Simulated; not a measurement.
# B2Os3LuPdRb2Cl6, r2SCAN: a self-consistent calculation at fixed positions

Program: an electronic-structure code (development build), plane waves with its own PAW datasets. The cell is a stack of two films. It was generated, and needn't be a real material.

## Input

Lengths are in Å, energies in eV and positions fractional. Keys for the starting density, mixing and convergence are left out.

```yaml
crystal:
  lattice:
    - [6.398518, 0.065568, 0.159867]
    - [-3.142475, 5.343961, -0.162145]
    - [0.258057, -0.153236, 10.436695]
  atoms:
    - { symbol: B, position: [0.812422, 0.550818, 0.180734] }
    - { symbol: B, position: [0.151984, 0.263417, 0.1748] }
    - { symbol: Os, position: [0.978146, 0.886798, 0.049558] }
    - { symbol: Os, position: [0.954224, 0.397432, 0.047976] }
    - { symbol: Os, position: [0.474674, 0.414971, 0.055924] }
    - { symbol: Lu, position: [0.449531, 0.890461, 0.184641] }
    - { symbol: Pd, position: [0.401078, 0.051768, 0.617399] }
    - { symbol: Rb, position: [0.792187, 0.753482, 0.806334] }
    - { symbol: Rb, position: [0.095666, 0.379179, 0.442852] }
    - { symbol: Cl, position: [0.295423, 0.243627, 0.755403] }
    - { symbol: Cl, position: [0.757672, 0.20666, 0.812662] }
    - { symbol: Cl, position: [0.57854, 0.879027, 0.422829] }
    - { symbol: Cl, position: [0.079763, 0.853095, 0.435757] }
    - { symbol: Cl, position: [0.607665, 0.370619, 0.448059] }
    - { symbol: Cl, position: [0.259999, 0.714703, 0.772284] }
kpoints:
  mp_grid: { grid: [3, 4, 2], shift: [0.0, 0.5, 0.5] }
magnetization:
  spin_polarized: false
scf:
  occupations: { method: fermi_dirac }
  lower_state_search: "off"
hamiltonian:
  pseudopotentials: { kind: paw }
  xc: r2scan
basis:
  ecutwfc: 500
```

## Result

- Free energy: -69292.1414 eV per cell, -4619.4761 eV per atom (its zero depends on the PAW datasets)
- Energy extrapolated to zero smearing: -69291.9455 eV per cell
- Valence electrons: 157
- k-points at the start of the run: 12
- Spin: not polarised

Electrons near each atom are the smooth valence density's integral over a sphere (radii in Å: B 1.15, Os 1.40, Lu 1.40, Pd 1.40, Rb 1.40, Cl 1.28). The spheres may overlap, only waves up to 11 Å⁻¹ are summed, and the values aren't ionic charges.

| Atom | Electrons |
|---|---|
| B 1 | 2.55 |
| B 2 | 2.50 |
| Os 3 | 14.50 |
| Os 4 | 14.55 |
| Os 5 | 14.52 |
| Lu 6 | 22.48 |
| Pd 7 | 17.25 |
| Rb 8 | 7.55 |
| Rb 9 | 7.50 |
| Cl 10 | 6.36 |
| Cl 11 | 6.18 |
| Cl 12 | 6.24 |
| Cl 13 | 6.20 |
| Cl 14 | 6.19 |
| Cl 15 | 6.18 |

Long-wave Fourier components of the smooth valence density, as its integral over the cell times exp(-iG·r), in electrons:

| h k l | d, Å | Re | Im |
|---|---|---|---|
| 0 0 1 | 10.423 | 22.9 | -13.4 |
| 1 0 0 | 5.547 | -16.9 | -11.3 |
| 1 -1 0 | 5.441 | -17.2 | -12.4 |
| 0 1 0 | 5.374 | 16.3 | 2.04 |
| 0 0 2 | 5.212 | 12.0 | -31.3 |
| 1 0 1 | 4.954 | 14.1 | 15.6 |
| 1 -1 1 | 4.943 | 23.4 | 13.6 |
| 1 0 -1 | 4.842 | 12.4 | 5.84 |
| 0 1 -1 | 4.838 | -25.5 | 3.26 |
| 0 1 1 | 4.718 | -2.00 | 4.82 |
| 1 -1 -1 | 4.712 | -2.47 | -3.40 |
| 1 -1 2 | 3.878 | 4.09 | 1.33 |
| 1 0 2 | 3.852 | 5.34 | 25.6 |
| 0 1 -2 | 3.800 | -15.5 | 1.00 |

This state isn't known to be the ground state.
